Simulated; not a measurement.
# K2Mn2P2, HSE06: a self-consistent calculation at fixed positions

Program: an electronic-structure code (development build), plane waves with its own PAW datasets. The cell is a crystal's, with a point defect. It was generated, and needn't be a real material.

## Input

Lengths are in Å, energies in eV and positions fractional. Keys for the starting density, mixing and convergence are left out.

```yaml
crystal:
  lattice:
    - [4.145124, -0.006756, 0.003701]
    - [-0.006756, 4.133732, -0.004621]
    - [0.006657, -0.008311, 7.438483]
  atoms:
    - { symbol: K, position: [0.975303, 0.481566, 0.633656], spin: 0.0 }
    - { symbol: K, position: [0.500633, 0.001716, 0.365975], spin: 0.0 }
    - { symbol: Mn, position: [0.00086, 0.493838, 0.194354], spin: 4.5 }
    - { symbol: P, position: [0.490573, 0.008022, 0.814597], spin: 0.0 }
    - { symbol: Mn, position: [0.011683, 0.028626, 0.000227], spin: -4.5 }
    - { symbol: P, position: [0.481525, 0.505483, 0.99651], spin: 0.0 }
kpoints:
  mp_grid: { grid: [3, 3, 1], shift: [0, 0, 0] }
magnetization:
  spin_polarized: true
scf:
  occupations: { method: fermi_dirac }
hamiltonian:
  pseudopotentials: { kind: paw }
  xc: hse06
total_charge: -1
basis:
  ecutwfc: 420
```

## Result

The hybrid ran on the mesh above. Its free energy and density were then corrected to a 4×4×3 mesh, by adding the change that a PBE run showed between the two meshes.

- Free energy: -12374.8993 eV per cell, -2062.4832 eV per atom (its zero depends on the PAW datasets)
- Valence electrons: 59
- k-points at the start of the run: 5
- Spin: collinear
- Total spin moment of the cell: about -0.2 μB

Electrons near each atom are the smooth valence density's integral over a sphere (radii in Å: K 1.40, Mn 1.40, P 1.39). The spheres may overlap, only waves up to 11 Å⁻¹ are summed, and the values aren't ionic charges. The spin moments are the program's own, from other spheres that don't overlap.

| Atom | Electrons | Spin moment, μB |
|---|---|---|
| K 1 | 7.97 | -0.03 |
| K 2 | 8.01 | 0.00 |
| Mn 3 | 14.33 | 3.96 |
| P 4 | 4.70 | 0.02 |
| Mn 5 | 14.35 | -3.96 |
| P 6 | 4.65 | -0.02 |

Long-wave Fourier components of the smooth valence density, as its integral over the cell times exp(-iG·r), in electrons:

| h k l | d, Å | Re | Im |
|---|---|---|---|
| 0 0 1 | 7.439 | 14.1 | -9.21 |
| 1 0 0 | 4.145 | 18.2 | -0.50 |
| 0 1 0 | 4.134 | -0.11 | -3.50 |
| 0 0 2 | 3.719 | 1.92 | -5.48 |
| 1 0 1 | 3.624 | 11.4 | -6.42 |
| 1 0 -1 | 3.618 | 12.6 | 2.79 |
| 0 1 -1 | 3.617 | 5.72 | -6.01 |
| 0 1 1 | 3.610 | 6.01 | 2.65 |
| 1 -1 0 | 2.932 | -9.89 | 1.38 |
| 1 1 0 | 2.922 | -9.96 | -4.02 |
| 1 0 2 | 2.771 | 2.58 | -17.6 |
| 0 1 -2 | 2.768 | 15.2 | -17.7 |
| 1 0 -2 | 2.766 | 1.13 | 15.8 |
| 0 1 2 | 2.762 | 13.8 | 15.1 |

This state isn't known to be the ground state.
